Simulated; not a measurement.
# Sr6Ge4N4, PBE: a self-consistent calculation at fixed positions

Program: an electronic-structure code (development build), plane waves with its own PAW datasets. The cell is strained, with displaced atoms. It was generated, and needn't be a real material.

## Input

Lengths are in Å, energies in eV and positions fractional. Keys for the starting density, mixing and convergence are left out.

```yaml
crystal:
  lattice:
    - [8.935404, 0.002181, 0.012067]
    - [0.000938, 3.838366, -0.014934]
    - [-3.628411, -0.03519, 8.809375]
  atoms:
    - { symbol: Sr, position: [0.301838, 0.250337, 0.945471] }
    - { symbol: Sr, position: [0.668923, 0.759841, 0.053727] }
    - { symbol: Sr, position: [0.53607, 0.304929, 0.658909] }
    - { symbol: Sr, position: [0.466153, 0.699818, 0.308778] }
    - { symbol: Sr, position: [0.10874, 0.289097, 0.345895] }
    - { symbol: Sr, position: [0.884347, 0.747234, 0.648477] }
    - { symbol: Ge, position: [0.778361, 0.270474, 0.348288] }
    - { symbol: Ge, position: [0.218946, 0.752146, 0.651685] }
    - { symbol: Ge, position: [0.938014, 0.224649, 0.934902] }
    - { symbol: Ge, position: [0.065037, 0.746585, 0.064465] }
    - { symbol: "N", position: [0.68658, 0.216628, 0.516206] }
    - { symbol: "N", position: [0.315935, 0.758297, 0.489205] }
    - { symbol: "N", position: [0.549624, 0.240006, 0.182942] }
    - { symbol: "N", position: [0.438739, 0.831063, 0.850187] }
kpoints:
  mp_grid: { grid: [2, 5, 2], shift: [0.5, 0.0, 0.0] }
magnetization:
  spin_polarized: false
scf:
  occupations: { method: fermi_dirac }
  lower_state_search: "off"
hamiltonian:
  pseudopotentials: { kind: paw }
  xc: pbe
basis:
  ecutwfc: 420
```

## Result

- Free energy: -39987.9678 eV per cell, -2856.2834 eV per atom (its zero depends on the PAW datasets)
- Energy extrapolated to zero smearing: -39987.9139 eV per cell
- Valence electrons: 136
- k-points at the start of the run: 10
- Spin: not polarised

Electrons near each atom are the smooth valence density's integral over a sphere (radii in Å: Sr 1.40, Ge 1.40, N 1.02). The spheres may overlap, only waves up to 11 Å⁻¹ are summed, and the values aren't ionic charges.

| Atom | Electrons |
|---|---|
| Sr 1 | 8.20 |
| Sr 2 | 8.22 |
| Sr 3 | 8.18 |
| Sr 4 | 8.18 |
| Sr 5 | 8.14 |
| Sr 6 | 8.17 |
| Ge 7 | 13.07 |
| Ge 8 | 12.98 |
| Ge 9 | 13.14 |
| Ge 10 | 13.17 |
| N 11 | 4.74 |
| N 12 | 4.69 |
| N 13 | 4.76 |
| N 14 | 4.71 |

Long-wave Fourier components of the smooth valence density, as its integral over the cell times exp(-iG·r), in electrons:

| h k l | d, Å | Re | Im |
|---|---|---|---|
| 0 0 1 | 8.814 | 2.64 | -1.25 |
| 1 0 0 | 8.267 | 5.36 | -0.75 |
| 1 0 -1 | 7.650 | 0.25 | -3.75 |
| 1 0 1 | 5.135 | 23.1 | -0.27 |
| 1 0 -2 | 4.699 | 19.7 | -1.92 |
| 2 0 -1 | 4.447 | 34.6 | 1.64 |
| 0 0 2 | 4.407 | 11.1 | -1.00 |
| 2 0 0 | 4.133 | 0.90 | -1.68 |
| 0 1 0 | 3.838 | -1.45 | 0.00 |
| 2 0 -2 | 3.825 | 18.5 | 0.29 |
| 0 1 -1 | 3.529 | 15.0 | -3.21 |
| 0 1 1 | 3.509 | -4.97 | 5.40 |
| 1 -1 0 | 3.485 | -22.6 | 0.55 |
| 1 1 0 | 3.478 | 24.4 | -0.04 |

This state isn't known to be the ground state.
